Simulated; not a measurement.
# Cu2Ag2Ge4, r2SCAN: a self-consistent calculation at fixed positions

Program: an electronic-structure code (development build), plane waves with its own PAW datasets. The cell is a known structure type with other elements put in, at an estimated volume. It was generated, and needn't be a real material.

## Input

Lengths are in Å, energies in eV and positions fractional. Keys for the starting density, mixing and convergence are left out.

```yaml
crystal:
  lattice:
    - [3.606861, 0.0, 0.0]
    - [-1.80343, 3.123635, 0.0]
    - [0.0, 0.0, 12.757871]
  atoms:
    - { symbol: Cu, position: [0.0, 0.0, 0.0] }
    - { symbol: Cu, position: [0.0, 0.0, 0.5] }
    - { symbol: Ag, position: [0.3333, 0.6667, 0.25] }
    - { symbol: Ag, position: [0.6666, 0.3333, 0.75] }
    - { symbol: Ge, position: [0.3333, 0.6667, 0.0834] }
    - { symbol: Ge, position: [0.6666, 0.3333, 0.5834] }
    - { symbol: Ge, position: [0.3333, 0.6667, 0.4166] }
    - { symbol: Ge, position: [0.6667, 0.3334, 0.9166] }
kpoints:
  mp_grid: { grid: [6, 6, 2], shift: [0.0, 0.0, 0.5] }
magnetization:
  spin_polarized: false
scf:
  occupations: { method: fermi_dirac, width: 0.0108 }
  lower_state_search: "off"
hamiltonian:
  pseudopotentials: { kind: paw }
  xc: r2scan
basis:
  ecutwfc: 500
```

## Result

- Free energy: -45675.2117 eV per cell, -5709.4015 eV per atom (its zero depends on the PAW datasets)
- Energy extrapolated to zero smearing: -45675.2102 eV per cell
- Valence electrons: 132
- k-points at the start of the run: 36
- Spin: not polarised

Electrons near each atom are the smooth valence density's integral over a sphere (radii in Å: Cu 1.40, Ag 1.40, Ge 1.40). The spheres may overlap, only waves up to 11 Å⁻¹ are summed, and the values aren't ionic charges.

| Atom | Electrons |
|---|---|
| Cu 1 | 19.21 |
| Cu 2 | 19.21 |
| Ag 3 | 18.56 |
| Ag 4 | 18.56 |
| Ge 5 | 13.48 |
| Ge 6 | 13.49 |
| Ge 7 | 13.49 |
| Ge 8 | 13.48 |

Long-wave Fourier components of the smooth valence density, as its integral over the cell times exp(-iG·r), in electrons:

| h k l | d, Å | Re | Im |
|---|---|---|---|
| 0 0 2 | 6.379 | 26.5 | 0.00 |
| 0 0 4 | 3.189 | 36.1 | 0.00 |
| 0 1 0 | 3.124 | -3.07 | 0.00 |
| 1 0 0 | 3.124 | -3.08 | -0.01 |
| 1 -1 0 | 3.124 | -3.08 | -0.01 |
| 0 1 1 | 3.034 | 38.9 | 0.00 |
| 0 1 -1 | 3.034 | -38.9 | 0.01 |
| 1 0 1 | 3.034 | -38.9 | -0.01 |
| 1 0 -1 | 3.034 | 38.9 | 0.01 |
| 1 -1 1 | 3.034 | 38.9 | 0.01 |
| 1 -1 -1 | 3.034 | -38.9 | -0.01 |
| 0 1 2 | 2.805 | 30.9 | 0.00 |
| 0 1 -2 | 2.805 | 30.9 | 0.01 |
| 1 0 2 | 2.805 | 30.9 | 0.01 |

This state isn't known to be the ground state.
